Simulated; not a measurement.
# Os2Ge3, PBE: a self-consistent calculation at fixed positions

Program: an electronic-structure code (development build), plane waves with its own PAW datasets. The cell is a crystal's, with a point defect. It was generated, and needn't be a real material.

## Input

Lengths are in Å, energies in eV and positions fractional. Keys for the starting density, mixing and convergence are left out.

```yaml
crystal:
  lattice:
    - [0.030285, 4.631092, -0.064067]
    - [0.091743, -2.374659, 4.47805]
    - [4.127261, 2.341876, 0.068681]
  atoms:
    - { symbol: Os, position: [0.011253, 0.010989, 0.99138] }
    - { symbol: Os, position: [0.253762, 0.49815, 0.513214] }
    - { symbol: Ge, position: [0.646709, 0.982368, 0.640334] }
    - { symbol: Ge, position: [0.316845, 0.005775, 0.336218] }
    - { symbol: Ge, position: [0.587447, 0.493159, 0.821473] }
kpoints:
  mp_grid: { grid: [5, 4, 5], shift: [0.0, 0.5, 0.0] }
magnetization:
  spin_polarized: false
scf:
  occupations: { method: fermi_dirac }
  lower_state_search: "off"
hamiltonian:
  pseudopotentials: { kind: paw }
  xc: pbe
basis:
  ecutwfc: 420
```

## Result

- Free energy: -35652.3292 eV per cell, -7130.4658 eV per atom (its zero depends on the PAW datasets)
- Energy extrapolated to zero smearing: -35652.3199 eV per cell
- Valence electrons: 74
- k-points at the start of the run: 50
- Spin: not polarised

Electrons near each atom are the smooth valence density's integral over a sphere (radii in Å: Os 1.40, Ge 1.40). The spheres may overlap, only waves up to 11 Å⁻¹ are summed, and the values aren't ionic charges.

| Atom | Electrons |
|---|---|
| Os 1 | 14.86 |
| Os 2 | 14.86 |
| Ge 3 | 13.42 |
| Ge 4 | 13.18 |
| Ge 5 | 13.18 |

Long-wave Fourier components of the smooth valence density, as its integral over the cell times exp(-iG·r), in electrons:

| h k l | d, Å | Re | Im |
|---|---|---|---|
| 0 1 0 | 4.441 | 11.3 | -0.64 |
| 0 0 1 | 4.108 | -7.94 | 10.7 |
| 1 -1 0 | 3.722 | 10.6 | 4.14 |
| 1 -1 1 | 3.691 | 8.68 | -6.33 |
| 1 0 1 | 3.691 | -5.45 | 3.18 |
| 1 0 0 | 3.591 | -9.27 | -7.12 |
| 0 1 1 | 3.092 | 2.45 | -11.2 |
| 0 1 -1 | 2.945 | 3.39 | 8.43 |
| 1 -2 0 | 2.438 | -6.44 | -1.77 |
| 1 -2 1 | 2.392 | -8.58 | 2.68 |
| 1 1 1 | 2.392 | 7.40 | -3.89 |
| 1 1 0 | 2.329 | 4.47 | 0.25 |
| 2 -1 1 | 2.315 | 7.59 | 5.23 |
| 1 0 2 | 2.308 | 21.7 | -10.1 |

This state isn't known to be the ground state.
